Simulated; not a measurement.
# B2Co3Hf, r2SCAN: a self-consistent calculation at fixed positions

Program: an electronic-structure code (development build), plane waves with its own PAW datasets. The cell matches entry 1511014 of the Crystallography Open Database, at 0.976 times its volume per atom.

## Input

Lengths are in Å, energies in eV and positions fractional. Keys for the starting density, mixing and convergence are left out.

```yaml
crystal:
  lattice:
    - [2.40062, 4.157992, 0.0]
    - [-2.40062, 4.157992, 0.0]
    - [0.0, 0.0, 3.011686]
  atoms:
    - { symbol: B, position: [0.3333, 0.3334, 0.0] }
    - { symbol: B, position: [0.6666, 0.6667, 0.0] }
    - { symbol: Co, position: [0.5, 0.5, 0.5] }
    - { symbol: Co, position: [0.5, 0.0, 0.5] }
    - { symbol: Co, position: [0.0, 0.5, 0.5] }
    - { symbol: Hf, position: [0.0, 0.0, 0.0] }
kpoints:
  mp_grid: { grid: [4, 4, 6], shift: [0.0, 0.0, 0.5] }
magnetization:
  spin_polarized: false
scf:
  occupations: { method: fermi_dirac, width: 0.0975 }
  lower_state_search: "off"
hamiltonian:
  pseudopotentials: { kind: paw }
  xc: r2scan
basis:
  ecutwfc: 500
```

## Result

- Free energy: -31443.7823 eV per cell, -5240.6304 eV per atom (its zero depends on the PAW datasets)
- Energy extrapolated to zero smearing: -31443.7396 eV per cell
- Valence electrons: 83
- k-points at the start of the run: 21
- Spin: not polarised

Electrons near each atom are the smooth valence density's integral over a sphere (radii in Å: B 1.15, Co 1.39, Hf 1.40). The spheres may overlap, only waves up to 11 Å⁻¹ are summed, and the values aren't ionic charges.

| Atom | Electrons |
|---|---|
| B 1 | 3.20 |
| B 2 | 3.20 |
| Co 3 | 17.68 |
| Co 4 | 17.67 |
| Co 5 | 17.67 |
| Hf 6 | 23.98 |

Long-wave Fourier components of the smooth valence density, as its integral over the cell times exp(-iG·r), in electrons:

| h k l | d, Å | Re | Im |
|---|---|---|---|
| 0 1 0 | 4.158 | 4.22 | 0.00 |
| 1 0 0 | 4.158 | 4.22 | 0.00 |
| 1 1 0 | 4.158 | 4.23 | 0.00 |
| 0 0 1 | 3.012 | -17.9 | 0.00 |
| 0 1 1 | 2.439 | 25.0 | 0.00 |
| 0 1 -1 | 2.439 | 25.0 | 0.00 |
| 1 0 1 | 2.439 | 25.0 | 0.00 |
| 1 0 -1 | 2.439 | 25.0 | 0.00 |
| 1 1 1 | 2.439 | 25.0 | 0.00 |
| 1 1 -1 | 2.439 | 25.0 | 0.00 |
| 1 -1 0 | 2.401 | 5.26 | 0.00 |
| 1 2 0 | 2.401 | 5.26 | 0.00 |
| 2 1 0 | 2.401 | 5.26 | 0.00 |
| 0 2 0 | 2.079 | 41.6 | 0.00 |

This state isn't known to be the ground state.
